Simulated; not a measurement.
# U2Br6, r2SCAN: a self-consistent calculation at fixed positions

Program: an electronic-structure code (development build), plane waves with its own PAW datasets. The cell matches entry 1008035 of the Crystallography Open Database, at 1.000 times its volume per atom.

## Input

Lengths are in Å, energies in eV and positions fractional. Keys for the starting density, mixing and convergence are left out.

```yaml
crystal:
  lattice:
    - [7.94217671, 0.0, 0.0]
    - [-3.97108835, 6.87812303, 0.0]
    - [0.0, 0.0, 4.44109881]
  atoms:
    - { symbol: U, position: [0.6667, 0.3333, 0.25], spin: 2.0 }
    - { symbol: U, position: [0.3334, 0.6667, 0.75], spin: 2.0 }
    - { symbol: Br, position: [0.2996, 0.3859, 0.25] }
    - { symbol: Br, position: [0.9137, 0.2996, 0.75] }
    - { symbol: Br, position: [0.6141, 0.9137, 0.25] }
    - { symbol: Br, position: [0.7004, 0.6141, 0.75] }
    - { symbol: Br, position: [0.0863, 0.7004, 0.25] }
    - { symbol: Br, position: [0.3859, 0.0863, 0.75] }
kpoints:
  mp_grid: { grid: [3, 3, 4], shift: [0.0, 0.0, 0.5] }
magnetization:
  spin_polarized: true
scf:
  occupations: { method: fermi_dirac, width: 0.0154 }
hamiltonian:
  pseudopotentials: { kind: paw }
  xc: r2scan
basis:
  ecutwfc: 500
```

## Result

- Free energy: -44969.8529 eV per cell, -5621.2316 eV per atom (its zero depends on the PAW datasets)
- Energy extrapolated to zero smearing: -44969.8529 eV per cell
- Valence electrons: 70
- k-points at the start of the run: 10
- Spin: collinear
- Total spin moment of the cell: about 6.0 μB

Electrons near each atom are the smooth valence density's integral over a sphere (radii in Å: U 1.40, Br 1.40). The spheres may overlap, only waves up to 11 Å⁻¹ are summed, and the values aren't ionic charges. The spin moments are the program's own, from other spheres that don't overlap.

| Atom | Electrons | Spin moment, μB |
|---|---|---|
| U 1 | 10.82 | 2.81 |
| U 2 | 10.82 | 2.82 |
| Br 3 | 6.17 | -0.02 |
| Br 4 | 6.17 | -0.02 |
| Br 5 | 6.17 | -0.02 |
| Br 6 | 6.17 | -0.02 |
| Br 7 | 6.17 | -0.01 |
| Br 8 | 6.17 | -0.02 |

Long-wave Fourier components of the smooth valence density, as the integral over the cell of the density times exp(-iG·r), in electrons:

| h k l | d, Å | Re | Im |
|---|---|---|---|
| 1 0 0 | 6.878 | -13.6 | 0.00 |
| 1 -1 0 | 6.878 | -13.6 | -0.01 |
| 0 1 0 | 6.878 | -13.6 | 0.01 |
| 2 -1 0 | 3.971 | 6.07 | 0.02 |
| 1 1 0 | 3.971 | 6.08 | -0.01 |
| 1 -2 0 | 3.971 | 6.08 | 0.04 |
| 1 0 1 | 3.731 | 6.29 | -0.01 |
| 1 0 -1 | 3.731 | -6.29 | 0.01 |
| 1 -1 1 | 3.731 | -6.29 | -0.01 |
| 1 -1 -1 | 3.731 | 6.29 | 0.01 |
| 0 1 1 | 3.731 | -6.29 | 0.02 |
| 0 1 -1 | 3.731 | 6.29 | -0.02 |
| 2 0 0 | 3.439 | -8.11 | 0.00 |
| 2 -2 0 | 3.439 | -8.08 | -0.02 |

This state isn't known to be the ground state. An open f shell has many self-consistent states, and a run often ends in a higher one.
